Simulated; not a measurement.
# RbDyCs2F5, a composed functional: a self-consistent calculation at fixed positions

Program: an electronic-structure code (development build), plane waves with its own PAW datasets. The cell is a crystal's, with a point defect. It was generated, and needn't be a real material.

## Input

Lengths are in Å, energies in eV and positions fractional. Keys for the starting density, mixing and convergence are left out.

```yaml
crystal:
  lattice:
    - [0.003983, 4.82285, 4.859262]
    - [4.871291, -0.06232, 4.925564]
    - [4.860686, 4.878547, -0.051715]
  atoms:
    - { symbol: Rb, position: [0.458615, 0.533587, 0.516191] }
    - { symbol: Dy, position: [0.000696, 0.982117, 0.006001] }
    - { symbol: Cs, position: [0.206969, 0.302703, 0.199466] }
    - { symbol: Cs, position: [0.772189, 0.734363, 0.76076] }
    - { symbol: F, position: [0.737807, 0.220213, 0.285507] }
    - { symbol: F, position: [0.180997, 0.807143, 0.22762] }
    - { symbol: F, position: [0.181675, 0.740387, 0.825229] }
    - { symbol: F, position: [0.736886, 0.254793, 0.73353] }
    - { symbol: F, position: [0.754017, 0.756675, 0.302219] }
kpoints:
  mp_grid: { grid: [3, 3, 3], shift: [0.0, 0.5, 0.0] }
magnetization:
  spin_polarized: false
scf:
  occupations: { method: fermi_dirac }
  lower_state_search: "off"
hamiltonian:
  pseudopotentials: { kind: paw }
  xc: { exchange: b88, correlation: pbe }
total_charge: -1
basis:
  ecutwfc: 420
```

## Result

- Free energy: -29354.0879 eV per cell, -3261.5653 eV per atom (its zero depends on the PAW datasets)
- Energy extrapolated to zero smearing: -29353.6531 eV per cell
- Valence electrons: 83
- k-points at the start of the run: 14
- Spin: not polarised

Electrons near each atom are the smooth valence density's integral over a sphere (radii in Å: Rb 1.40, Dy 1.40, Cs 1.40, F 0.96). The spheres may overlap, only waves up to 11 Å⁻¹ are summed, and the values aren't ionic charges.

| Atom | Electrons |
|---|---|
| Rb 1 | 7.58 |
| Dy 2 | 18.24 |
| Cs 3 | 6.72 |
| Cs 4 | 6.72 |
| F 5 | 6.68 |
| F 6 | 6.77 |
| F 7 | 6.76 |
| F 8 | 6.68 |
| F 9 | 6.70 |

Long-wave Fourier components of the smooth valence density, as its integral over the cell times exp(-iG·r), in electrons:

| h k l | d, Å | Re | Im |
|---|---|---|---|
| 0 1 0 | 5.697 | 10.8 | 9.72 |
| 0 0 1 | 5.681 | 12.1 | -6.34 |
| 1 1 1 | 5.602 | 10.9 | 7.45 |
| 1 0 0 | 5.596 | 17.5 | 6.16 |
| 1 1 0 | 4.917 | 29.8 | 8.66 |
| 1 0 1 | 4.881 | 19.8 | -9.96 |
| 0 1 1 | 4.864 | 17.7 | -1.29 |
| 0 1 -1 | 3.506 | 19.5 | 7.14 |
| 1 2 1 | 3.463 | 20.8 | 1.43 |
| 1 0 -1 | 3.453 | 22.8 | -4.92 |
| 1 -1 0 | 3.447 | 9.56 | -4.35 |
| 1 1 2 | 3.443 | 7.78 | -2.74 |
| 2 1 1 | 3.423 | 20.8 | 3.57 |
| 1 2 0 | 2.983 | 10.2 | -2.73 |

This state isn't known to be the ground state.
